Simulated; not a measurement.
# TbSn6Mn6, a composed functional: a self-consistent calculation at fixed positions

Program: an electronic-structure code (development build), plane waves with its own PAW datasets. The cell is a slab in vacuum. It was generated, and needn't be a real material.

## Input

Lengths are in Å, energies in eV and positions fractional. Keys for the starting density, mixing and convergence are left out.

```yaml
crystal:
  lattice:
    - [5.614927, 0.0, 0.0]
    - [2.77286, 4.79356, 0.0]
    - [0.0, 0.0, 24.10190495]
  atoms:
    - { symbol: Tb, position: [0.021716, 0.988709, 0.36139959] }
    - { symbol: Sn, position: [0.32731, 0.326342, 0.54923367] }
    - { symbol: Sn, position: [0.651697, 0.659587, 0.54970981] }
    - { symbol: Sn, position: [0.32958, 0.33595, 0.35266922] }
    - { symbol: Sn, position: [0.655407, 0.672331, 0.35371747] }
    - { symbol: Sn, position: [0.982579, 0.020781, 0.60992044] }
    - { symbol: Sn, position: [0.979226, 0.01696, 0.48725487] }
    - { symbol: Mn, position: [0.494088, 0.506036, 0.64733078] }
    - { symbol: Mn, position: [0.480627, 0.025344, 0.6438592] }
    - { symbol: Mn, position: [0.977137, 0.504063, 0.6402962] }
    - { symbol: Mn, position: [0.997308, 0.499625, 0.44901797] }
    - { symbol: Mn, position: [0.495015, 0.015732, 0.45543852] }
    - { symbol: Mn, position: [0.49262, 0.523475, 0.45680979] }
kpoints:
  mp_grid: { grid: [4, 4, 1], shift: [0.0, 0.5, 0.0] }
magnetization:
  spin_polarized: false
scf:
  occupations: { method: fermi_dirac }
  lower_state_search: "off"
hamiltonian:
  pseudopotentials: { kind: paw }
  xc:
    exchange: { pbe: { weight: 1.0, kappa: 1.172, mu: 0.2378 } }
    correlation: pbe
efield:
  axis: 3
  dipole_correction: true
  amplitude: 0.0
basis:
  ecutwfc: 420
```

## Result

- Free energy: -69686.1078 eV per cell, -5360.4698 eV per atom (its zero depends on the PAW datasets)
- Energy extrapolated to zero smearing: -69685.2645 eV per cell
- Valence electrons: 193
- k-points at the start of the run: 8
- Spin: not polarised

Electrons near each atom are the smooth valence density's integral over a sphere (radii in Å: Tb 1.40, Sn 1.40, Mn 1.40). The spheres may overlap, only waves up to 11 Å⁻¹ are summed, and the values aren't ionic charges.

| Atom | Electrons |
|---|---|
| Tb 1 | 16.89 |
| Sn 2 | 12.30 |
| Sn 3 | 12.31 |
| Sn 4 | 12.26 |
| Sn 5 | 12.27 |
| Sn 6 | 12.24 |
| Sn 7 | 12.30 |
| Mn 8 | 14.16 |
| Mn 9 | 14.21 |
| Mn 10 | 14.25 |
| Mn 11 | 14.32 |
| Mn 12 | 14.36 |
| Mn 13 | 14.37 |

Long-wave Fourier components of the smooth valence density, as its integral over the cell times exp(-iG·r), in electrons:

| h k l | d, Å | Re | Im |
|---|---|---|---|
| 0 0 1 | 24.102 | -150 | 2.04 |
| 0 0 2 | 12.051 | 53.6 | -1.32 |
| 0 0 3 | 8.034 | 28.5 | -4.32 |
| 0 0 4 | 6.026 | -47.9 | 14.5 |
| 1 0 0 | 4.860 | -11.8 | -1.72 |
| 1 1 0 | 4.830 | -9.69 | -4.08 |
| 0 0 5 | 4.820 | 10.7 | -25.2 |
| 0 1 0 | 4.794 | -10.6 | -2.36 |
| 1 0 1 | 4.764 | 6.33 | -6.26 |
| 1 0 -1 | 4.764 | 11.4 | 7.92 |
| 1 1 1 | 4.736 | 7.91 | -2.24 |
| 1 1 -1 | 4.736 | 7.42 | 8.53 |
| 0 1 1 | 4.702 | 11.1 | -4.30 |
| 0 1 -1 | 4.702 | 5.01 | 8.27 |

This state isn't known to be the ground state.
